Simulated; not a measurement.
# Y2Se2Na2, a composed functional: a self-consistent calculation at fixed positions

Program: an electronic-structure code (development build), plane waves with its own PAW datasets. The cell is a known structure type with other elements put in, at an estimated volume. It was generated, and needn't be a real material.

## Input

Lengths are in Å, energies in eV and positions fractional. Keys for the starting density, mixing and convergence are left out.

```yaml
crystal:
  lattice:
    - [4.667211, 0.0, 0.0]
    - [0.0, 4.667211, 0.0]
    - [0.0, 0.0, 7.563875]
  atoms:
    - { symbol: "Y", position: [0.25, 0.25, 0.65] }
    - { symbol: "Y", position: [0.75, 0.75, 0.35] }
    - { symbol: Se, position: [0.25, 0.25, 0.21] }
    - { symbol: Se, position: [0.75, 0.75, 0.79] }
    - { symbol: Na, position: [0.75, 0.25, 0.0] }
    - { symbol: Na, position: [0.25, 0.75, 0.0] }
kpoints:
  mp_grid: { grid: [2, 2, 1], shift: [0, 0, 0] }
magnetization:
  spin_polarized: false
scf:
  occupations: { method: gaussian, width: 0.09 }
hamiltonian:
  pseudopotentials: { kind: paw }
  xc: { exchange: pbesol, correlation: pbesol, exx: { coeff: 0.365 } }
basis:
  ecutwfc: 420
```

## Result

The hybrid ran on the mesh above. Its free energy and density were then corrected to a 4×4×3 mesh, by adding the change that a PBEsol run showed between the two meshes.

- Free energy: -21495.8571 eV per cell, -3582.6428 eV per atom (its zero depends on the PAW datasets)
- Valence electrons: 72
- k-points at the start of the run: 3
- Spin: not polarised

Electrons near each atom are the smooth valence density's integral over a sphere (radii in Å: Y 1.40, Se 1.40, Na 1.40). The spheres may overlap, only waves up to 11 Å⁻¹ are summed, and the values aren't ionic charges.

| Atom | Electrons |
|---|---|
| Y 1 | 8.57 |
| Y 2 | 8.57 |
| Se 3 | 14.96 |
| Se 4 | 14.96 |
| Na 5 | 8.43 |
| Na 6 | 8.43 |

Long-wave Fourier components of the smooth valence density, as its integral over the cell times exp(-iG·r), in electrons:

| h k l | d, Å | Re | Im |
|---|---|---|---|
| 0 0 1 | 7.564 | 13.1 | 0.00 |
| 0 1 1 | 3.972 | -13.8 | 0.00 |
| 0 1 -1 | 3.972 | 13.8 | 0.00 |
| 1 0 1 | 3.972 | -13.8 | 0.00 |
| 1 0 -1 | 3.972 | 13.8 | 0.00 |
| 0 0 2 | 3.782 | -10.9 | 0.00 |
| 1 1 0 | 3.300 | -20.5 | 0.00 |
| 1 -1 0 | 3.300 | 20.5 | 0.00 |
| 1 1 1 | 3.025 | 13.9 | 0.00 |
| 1 1 -1 | 3.025 | 13.9 | 0.00 |
| 1 -1 1 | 3.025 | -13.9 | 0.00 |
| 1 -1 -1 | 3.025 | -13.9 | 0.00 |
| 0 1 2 | 2.938 | -20.0 | 0.00 |
| 0 1 -2 | 2.938 | 20.0 | 0.00 |

This state isn't known to be the ground state.
